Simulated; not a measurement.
# Si2Tb2Ru2, r2SCAN: a self-consistent calculation at fixed positions

Program: an electronic-structure code (development build), plane waves with its own PAW datasets. The cell is a slab in vacuum. It was generated, and needn't be a real material.

## Input

Lengths are in Å, energies in eV and positions fractional. Keys for the starting density, mixing and convergence are left out.

```yaml
crystal:
  lattice:
    - [6.925596, 0.0, 0.0]
    - [0.094343, -4.468804, 0.0]
    - [0.0, 0.0, 18.99556525]
  atoms:
    - { symbol: Si, position: [0.183217, 0.245003, 0.45419267] }
    - { symbol: Si, position: [0.820795, 0.782694, 0.55252714] }
    - { symbol: Tb, position: [0.665136, 0.263322, 0.44747287] }
    - { symbol: Tb, position: [0.328224, 0.822357, 0.54692885] }
    - { symbol: Ru, position: [0.003197, 0.277473, 0.54941604] }
    - { symbol: Ru, position: [0.005893, 0.755957, 0.44765936] }
kpoints:
  mp_grid: { grid: [3, 4, 1], shift: [0.5, 0.0, 0.0] }
magnetization:
  spin_polarized: false
scf:
  occupations: { method: methfessel_paxton, width: 0.0238 }
hamiltonian:
  pseudopotentials: { kind: paw }
  xc: r2scan
efield:
  axis: 3
  dipole_correction: true
basis:
  ecutwfc: 500
```

## Result

- Free energy: -32959.9083 eV per cell, -5493.3180 eV per atom (its zero depends on the PAW datasets)
- Energy extrapolated to zero smearing: -32959.9082 eV per cell
- Valence electrons: 78
- k-points at the start of the run: 7
- Spin: not polarised

Electrons near each atom are the smooth valence density's integral over a sphere (radii in Å: Si 1.40, Tb 1.40, Ru 1.40). The spheres may overlap, only waves up to 11 Å⁻¹ are summed, and the values aren't ionic charges.

| Atom | Electrons |
|---|---|
| Si 1 | 3.63 |
| Si 2 | 3.33 |
| Tb 3 | 16.70 |
| Tb 4 | 16.78 |
| Ru 5 | 15.24 |
| Ru 6 | 15.13 |

Long-wave Fourier components of the smooth valence density, as the integral over the cell of the density times exp(-iG·r), in electrons:

| h k l | d, Å | Re | Im |
|---|---|---|---|
| 0 0 1 | 18.996 | -72.9 | -0.73 |
| 0 0 2 | 9.498 | 59.1 | 1.21 |
| 1 0 0 | 6.924 | 15.4 | -1.22 |
| 1 0 1 | 6.505 | -7.41 | 1.61 |
| 1 0 -1 | 6.505 | -21.1 | 1.07 |
| 0 0 3 | 6.332 | -39.8 | -1.26 |
| 1 0 2 | 5.595 | -1.52 | -2.12 |
| 1 0 -2 | 5.595 | 24.1 | -1.14 |
| 0 0 4 | 4.749 | 19.0 | 0.84 |
| 1 0 3 | 4.673 | 9.86 | 2.57 |
| 1 0 -3 | 4.673 | -24.4 | 1.35 |
| 0 1 0 | 4.469 | 4.10 | -1.34 |
| 0 1 1 | 4.350 | -5.78 | 2.73 |
| 0 1 -1 | 4.350 | -2.01 | -0.30 |

This state isn't known to be the ground state. Spin polarisation was switched off, and a magnetic state may lie much lower.
